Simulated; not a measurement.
# Hg4N4Be4S4, r2SCAN: a self-consistent calculation at fixed positions

Program: an electronic-structure code (development build), plane waves with its own PAW datasets. The cell is a known structure type with other elements put in, at an estimated volume. It was generated, and needn't be a real material.

## Input

Lengths are in Å, energies in eV and positions fractional. Keys for the starting density, mixing and convergence are left out.

```yaml
crystal:
  lattice:
    - [9.268656, 0.0, 0.0]
    - [0.0, 3.857369, 0.0]
    - [0.0, 0.0, 9.488032]
  atoms:
    - { symbol: Hg, position: [0.155, 0.25, 0.609] }
    - { symbol: Hg, position: [0.345, 0.75, 0.109] }
    - { symbol: Hg, position: [0.655, 0.25, 0.891] }
    - { symbol: Hg, position: [0.845, 0.75, 0.391] }
    - { symbol: "N", position: [0.474, 0.25, 0.391] }
    - { symbol: "N", position: [0.026, 0.75, 0.891] }
    - { symbol: "N", position: [0.974, 0.25, 0.109] }
    - { symbol: "N", position: [0.526, 0.75, 0.609] }
    - { symbol: Be, position: [0.134, 0.25, 0.829] }
    - { symbol: Be, position: [0.366, 0.75, 0.329] }
    - { symbol: Be, position: [0.634, 0.25, 0.671] }
    - { symbol: Be, position: [0.866, 0.75, 0.171] }
    - { symbol: S, position: [0.199, 0.25, 0.391] }
    - { symbol: S, position: [0.301, 0.75, 0.891] }
    - { symbol: S, position: [0.699, 0.25, 0.109] }
    - { symbol: S, position: [0.801, 0.75, 0.609] }
kpoints:
  mp_grid: { grid: [2, 5, 2], shift: [0.5, 0.5, 0.0] }
magnetization:
  spin_polarized: false
scf:
  occupations: { method: fermi_dirac }
  lower_state_search: "off"
hamiltonian:
  pseudopotentials: { kind: paw }
  xc: r2scan
basis:
  ecutwfc: 500
```

## Result

- Free energy: -60822.8199 eV per cell, -3801.4262 eV per atom (its zero depends on the PAW datasets)
- Energy extrapolated to zero smearing: -60822.6317 eV per cell
- Valence electrons: 132
- k-points at the start of the run: 6
- Spin: not polarised

Electrons near each atom are the smooth valence density's integral over a sphere (radii in Å: Hg 1.40, N 1.02, Be 1.31, S 1.32). The spheres may overlap, only waves up to 11 Å⁻¹ are summed, and the values aren't ionic charges.

| Atom | Electrons |
|---|---|
| Hg 1 | 18.95 |
| Hg 2 | 18.95 |
| Hg 3 | 18.95 |
| Hg 4 | 18.95 |
| N 5 | 4.22 |
| N 6 | 4.22 |
| N 7 | 4.22 |
| N 8 | 4.22 |
| Be 9 | 1.75 |
| Be 10 | 1.75 |
| Be 11 | 1.75 |
| Be 12 | 1.75 |
| S 13 | 5.44 |
| S 14 | 5.44 |
| S 15 | 5.44 |
| S 16 | 5.44 |

Long-wave Fourier components of the smooth valence density, as its integral over the cell times exp(-iG·r), in electrons:

| h k l | d, Å | Re | Im |
|---|---|---|---|
| 1 0 1 | 6.630 | -20.0 | 0.00 |
| 1 0 -1 | 6.630 | -20.0 | 0.00 |
| 0 0 2 | 4.744 | 16.7 | 0.00 |
| 2 0 0 | 4.634 | -21.5 | 0.00 |
| 1 0 2 | 4.223 | -30.7 | 0.00 |
| 1 0 -2 | 4.223 | 30.7 | 0.00 |
| 2 0 1 | 4.164 | 36.9 | 0.00 |
| 2 0 -1 | 4.164 | -36.9 | 0.00 |
| 0 1 1 | 3.573 | 20.8 | 0.00 |
| 0 1 -1 | 3.573 | -20.8 | 0.00 |
| 1 1 1 | 3.334 | 44.6 | 0.00 |
| 1 1 -1 | 3.334 | 44.6 | 0.00 |
| 1 -1 1 | 3.334 | -44.6 | 0.00 |
| 1 -1 -1 | 3.334 | -44.6 | 0.00 |

This state isn't known to be the ground state.
